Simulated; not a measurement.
# Rh4Sn4, a composed functional: a self-consistent calculation at fixed positions

Program: an electronic-structure code (development build), plane waves with its own PAW datasets. The cell is disordered. It was generated, and needn't be a real material.

## Input

Lengths are in Å, energies in eV and positions fractional. Keys for the starting density, mixing and convergence are left out.

```yaml
crystal:
  lattice:
    - [5.733091, 0.750792, 0.442503]
    - [-0.402251, 5.477276, -0.58272]
    - [0.468719, -1.579239, 4.936808]
  atoms:
    - { symbol: Rh, position: [0.134553, 0.385506, 0.193538] }
    - { symbol: Rh, position: [0.910485, 0.893611, 0.429435] }
    - { symbol: Rh, position: [0.684652, 0.341421, 0.398348] }
    - { symbol: Rh, position: [0.703863, 0.806764, 0.876919] }
    - { symbol: Sn, position: [0.311323, 0.735918, 0.637541] }
    - { symbol: Sn, position: [0.031813, 0.388479, 0.70969] }
    - { symbol: Sn, position: [0.568628, 0.313463, 0.902265] }
    - { symbol: Sn, position: [0.347608, 0.008706, 0.314001] }
kpoints:
  mp_grid: { grid: [3, 4, 4], shift: [0.0, 0.5, 0.0] }
magnetization:
  spin_polarized: false
scf:
  occupations: { method: cold, width: 0.15 }
  lower_state_search: "off"
hamiltonian:
  pseudopotentials: { kind: paw }
  xc: { exchange: r2scan, correlation: pbesol }
basis:
  ecutwfc: 500
```

## Result

- Free energy: -49882.9563 eV per cell, -6235.3695 eV per atom (its zero depends on the PAW datasets)
- Energy extrapolated to zero smearing: -49882.9639 eV per cell
- Valence electrons: 124
- k-points at the start of the run: 24
- Spin: not polarised

Electrons near each atom are the smooth valence density's integral over a sphere (radii in Å: Rh 1.40, Sn 1.40). The spheres may overlap, only waves up to 11 Å⁻¹ are summed, and the values aren't ionic charges.

| Atom | Electrons |
|---|---|
| Rh 1 | 16.41 |
| Rh 2 | 16.20 |
| Rh 3 | 16.39 |
| Rh 4 | 16.30 |
| Sn 5 | 12.41 |
| Sn 6 | 12.60 |
| Sn 7 | 12.33 |
| Sn 8 | 12.48 |

Long-wave Fourier components of the smooth valence density, as the integral over the cell of the density times exp(-iG·r), in electrons:

| h k l | d, Å | Re | Im |
|---|---|---|---|
| 1 0 0 | 5.722 | 1.97 | 6.83 |
| 0 1 0 | 5.014 | -5.02 | -6.15 |
| 0 0 1 | 4.695 | -14.1 | -2.68 |
| 0 1 -1 | 4.485 | 8.21 | 2.56 |
| 1 1 0 | 3.991 | -6.71 | 3.82 |
| 1 0 1 | 3.942 | -19.2 | -2.84 |
| 1 -1 1 | 3.622 | -2.63 | 8.03 |
| 1 -1 0 | 3.583 | -4.17 | 2.55 |
| 1 1 -1 | 3.444 | -22.4 | 1.11 |
| 1 0 -1 | 3.381 | -1.63 | 7.57 |
| 0 1 1 | 2.880 | -19.6 | -9.35 |
| 2 0 0 | 2.861 | -8.31 | -10.5 |
| 1 1 1 | 2.752 | -17.6 | 4.14 |
| 0 2 -1 | 2.736 | -10.7 | 15.0 |

This state isn't known to be the ground state.
